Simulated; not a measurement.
# Y2F2O2, RPBE: a self-consistent calculation at fixed positions

Program: an electronic-structure code (development build), plane waves with its own PAW datasets. The cell is strained, with displaced atoms. It was generated, and needn't be a real material.

## Input

Lengths are in Å, energies in eV and positions fractional. Keys for the starting density, mixing and convergence are left out.

```yaml
crystal:
  lattice:
    - [3.751629, -0.004452, 0.008421]
    - [-1.87967, 3.257128, 0.001739]
    - [-1.863135, 1.098585, 6.25125]
  atoms:
    - { symbol: "Y", position: [0.157424, 0.752706, 0.708295] }
    - { symbol: "Y", position: [0.793593, 0.192378, 0.283352] }
    - { symbol: F, position: [0.411391, 0.684875, 0.133708] }
    - { symbol: F, position: [0.56811, 0.276782, 0.894119] }
    - { symbol: O, position: [0.168132, 0.884765, 0.364947] }
    - { symbol: O, position: [0.889681, 0.131554, 0.648737] }
kpoints:
  mp_grid: { grid: [6, 6, 3], shift: [0.0, 0.5, 0.5] }
magnetization:
  spin_polarized: false
scf:
  occupations: { method: fermi_dirac }
  lower_state_search: "off"
hamiltonian:
  pseudopotentials: { kind: paw }
  xc: rpbe
basis:
  ecutwfc: 420
```

## Result

- Free energy: -10480.7865 eV per cell, -1746.7978 eV per atom (its zero depends on the PAW datasets)
- Energy extrapolated to zero smearing: -10480.7865 eV per cell
- Valence electrons: 48
- k-points at the start of the run: 54
- Spin: not polarised

Electrons near each atom are the smooth valence density's integral over a sphere (radii in Å: Y 1.40, F 0.96, O 0.95). The spheres may overlap, only waves up to 11 Å⁻¹ are summed, and the values aren't ionic charges.

| Atom | Electrons |
|---|---|
| Y 1 | 9.26 |
| Y 2 | 9.22 |
| F 3 | 6.80 |
| F 4 | 6.77 |
| O 5 | 5.82 |
| O 6 | 5.83 |

Long-wave Fourier components of the smooth valence density, as its integral over the cell times exp(-iG·r), in electrons:

| h k l | d, Å | Re | Im |
|---|---|---|---|
| 0 0 1 | 6.253 | -1.66 | -0.64 |
| 0 1 0 | 3.205 | 5.82 | -0.40 |
| 1 -1 -1 | 3.205 | -5.60 | -0.80 |
| 1 0 0 | 3.203 | 0.73 | -1.07 |
| 0 0 2 | 3.127 | -11.2 | -0.46 |
| 0 1 1 | 3.079 | -4.82 | -2.06 |
| 1 -1 0 | 3.076 | -11.9 | 0.39 |
| 1 0 -1 | 3.063 | -12.4 | -2.13 |
| 1 0 1 | 2.677 | -11.2 | 3.48 |
| 1 -1 -2 | 2.671 | -9.23 | -1.51 |
| 0 1 -1 | 2.670 | -8.87 | -0.55 |
| 0 1 2 | 2.463 | 4.96 | 0.90 |
| 1 -1 1 | 2.461 | 5.67 | 0.29 |
| 1 0 -2 | 2.448 | -2.60 | 1.66 |

This state isn't known to be the ground state.
